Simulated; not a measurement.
# Al4O8H4, a composed functional: a self-consistent calculation at fixed positions

Program: an electronic-structure code (development build), plane waves with its own PAW datasets. The cell matches entry 9010883 of the Crystallography Open Database, at 0.965 times its volume per atom.

## Input

Lengths are in Å, energies in eV and positions fractional. Keys for the starting density, mixing and convergence are left out.

```yaml
crystal:
  lattice:
    - [4.30266222, 0.0, 0.0]
    - [0.0, 9.25853063, 0.0]
    - [0.0, 0.0, 2.79475403]
  atoms:
    - { symbol: Al, position: [0.0448, 0.8568, 0.25] }
    - { symbol: Al, position: [0.9552, 0.1432, 0.75] }
    - { symbol: Al, position: [0.5448, 0.6432, 0.75] }
    - { symbol: Al, position: [0.4552, 0.3568, 0.25] }
    - { symbol: O, position: [0.709, 0.2, 0.25] }
    - { symbol: O, position: [0.291, 0.8, 0.75] }
    - { symbol: O, position: [0.209, 0.3, 0.75] }
    - { symbol: O, position: [0.791, 0.7, 0.25] }
    - { symbol: O, position: [0.2, 0.055, 0.25] }
    - { symbol: O, position: [0.8, 0.945, 0.75] }
    - { symbol: O, position: [0.7, 0.445, 0.75] }
    - { symbol: O, position: [0.3, 0.555, 0.25] }
    - { symbol: H, position: [0.39, 0.1, 0.25] }
    - { symbol: H, position: [0.61, 0.9, 0.75] }
    - { symbol: H, position: [0.89, 0.4, 0.75] }
    - { symbol: H, position: [0.11, 0.6, 0.25] }
kpoints:
  mp_grid: { grid: [4, 2, 6], shift: [0.5, 0.0, 0.0] }
magnetization:
  spin_polarized: false
scf:
  occupations: { method: gaussian, width: 0.0572 }
  lower_state_search: "off"
hamiltonian:
  pseudopotentials: { kind: paw }
  xc: { exchange: { slater: 0.76, b88: 0.24 }, correlation: pbe }
total_charge: -2
basis:
  ecutwfc: 420
```

## Result

- Free energy: -6506.6044 eV per cell, -406.6628 eV per atom (its zero depends on the PAW datasets)
- Energy extrapolated to zero smearing: -6506.6029 eV per cell
- Valence electrons: 66
- k-points at the start of the run: 16
- Spin: not polarised

Electrons near each atom are the smooth valence density's integral over a sphere (radii in Å: Al 1.40, O 0.95, H 0.66). The spheres may overlap, only waves up to 11 Å⁻¹ are summed, and the values aren't ionic charges.

| Atom | Electrons |
|---|---|
| Al 1 | 4.48 |
| Al 2 | 4.48 |
| Al 3 | 4.48 |
| Al 4 | 4.48 |
| O 5 | 5.93 |
| O 6 | 5.93 |
| O 7 | 5.93 |
| O 8 | 5.93 |
| O 9 | 6.09 |
| O 10 | 6.09 |
| O 11 | 6.09 |
| O 12 | 6.09 |
| H 13 | 1.22 |
| H 14 | 1.22 |
| H 15 | 1.22 |
| H 16 | 1.22 |

Long-wave Fourier components of the smooth valence density, as its integral over the cell times exp(-iG·r), in electrons:

| h k l | d, Å | Re | Im |
|---|---|---|---|
| 0 2 0 | 4.629 | -1.38 | 0.00 |
| 1 1 0 | 3.902 | 5.01 | 0.00 |
| 1 -1 0 | 3.902 | 5.01 | 0.00 |
| 1 2 0 | 3.152 | -1.32 | 0.00 |
| 1 -2 0 | 3.152 | 1.32 | 0.00 |
| 1 3 0 | 2.508 | 5.46 | 0.00 |
| 1 -3 0 | 2.508 | 5.46 | 0.00 |
| 0 2 1 | 2.393 | -19.5 | 0.00 |
| 0 2 -1 | 2.393 | 19.5 | 0.00 |
| 1 0 1 | 2.344 | -0.77 | 0.00 |
| 1 0 -1 | 2.344 | 0.77 | 0.00 |
| 0 4 0 | 2.315 | 5.68 | 0.00 |
| 1 1 1 | 2.272 | 2.68 | 0.00 |
| 1 1 -1 | 2.272 | -2.68 | 0.00 |

This state isn't known to be the ground state.
